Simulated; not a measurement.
# Pb2CoTeO6, PBE: a self-consistent calculation at fixed positions

Program: an electronic-structure code (development build), plane waves with its own PAW datasets. The cell is strained, with displaced atoms. It was generated, and needn't be a real material.

## Input

Lengths are in Å, energies in eV and positions fractional. Keys for the starting density, mixing and convergence are left out.

```yaml
crystal:
  lattice:
    - [-2.777729, 2.801728, 3.899487]
    - [3.034821, -2.853657, 4.118063]
    - [2.849043, 2.924971, -3.936217]
  atoms:
    - { symbol: Pb, position: [0.26414, 0.754444, 0.510125] }
    - { symbol: Pb, position: [0.780137, 0.231829, 0.491704] }
    - { symbol: Co, position: [0.008418, 0.992537, 0.005213] }
    - { symbol: Te, position: [0.499031, 0.513342, 0.01493] }
    - { symbol: O, position: [0.263455, 0.291804, 0.547953] }
    - { symbol: O, position: [0.236686, 0.723511, 0.982281] }
    - { symbol: O, position: [0.762052, 0.728093, 0.506907] }
    - { symbol: O, position: [0.742717, 0.25265, 0.994801] }
    - { symbol: O, position: [0.264258, 0.278535, 0.994776] }
    - { symbol: O, position: [0.740779, 0.713153, 0.99496] }
kpoints:
  mp_grid: { grid: [4, 4, 4], shift: [0.0, 0.0, 0.0] }
magnetization:
  spin_polarized: false
scf:
  occupations: { method: fermi_dirac, width: 0.0402 }
  lower_state_search: "off"
hamiltonian:
  pseudopotentials: { kind: paw }
  xc: pbe
basis:
  ecutwfc: 420
```

## Result

- Free energy: -39316.2236 eV per cell, -3931.6224 eV per atom (its zero depends on the PAW datasets)
- Energy extrapolated to zero smearing: -39316.2132 eV per cell
- Valence electrons: 97
- k-points at the start of the run: 36
- Spin: not polarised

Electrons near each atom are the smooth valence density's integral over a sphere (radii in Å: Pb 1.40, Co 1.39, Te 1.40, O 0.95). The spheres may overlap, only waves up to 11 Å⁻¹ are summed, and the values aren't ionic charges.

| Atom | Electrons |
|---|---|
| Pb 1 | 11.71 |
| Pb 2 | 11.74 |
| Co 3 | 16.35 |
| Te 4 | 15.43 |
| O 5 | 5.68 |
| O 6 | 5.72 |
| O 7 | 5.62 |
| O 8 | 5.62 |
| O 9 | 5.77 |
| O 10 | 5.73 |

Long-wave Fourier components of the smooth valence density, as its integral over the cell times exp(-iG·r), in electrons:

| h k l | d, Å | Re | Im |
|---|---|---|---|
| 0 1 0 | 4.885 | -1.43 | 1.73 |
| 0 1 -1 | 4.688 | 0.20 | 1.12 |
| 1 0 0 | 4.626 | 2.89 | -0.93 |
| 1 0 -1 | 4.599 | -1.90 | -1.25 |
| 0 0 1 | 4.152 | 16.9 | 1.44 |
| 1 -1 0 | 4.049 | 16.7 | 2.51 |
| 1 1 -1 | 4.003 | 17.1 | 3.45 |
| 1 -1 -1 | 2.937 | 26.9 | -2.91 |
| 1 1 0 | 2.933 | 27.3 | 0.26 |
| 0 2 -1 | 2.926 | 27.2 | 1.78 |
| 1 -1 1 | 2.862 | 26.1 | -3.24 |
| 1 1 -2 | 2.833 | 26.5 | -0.81 |
| 2 0 -1 | 2.773 | 24.9 | -3.41 |
| 0 1 1 | 2.546 | 1.91 | 0.68 |

This state isn't known to be the ground state.
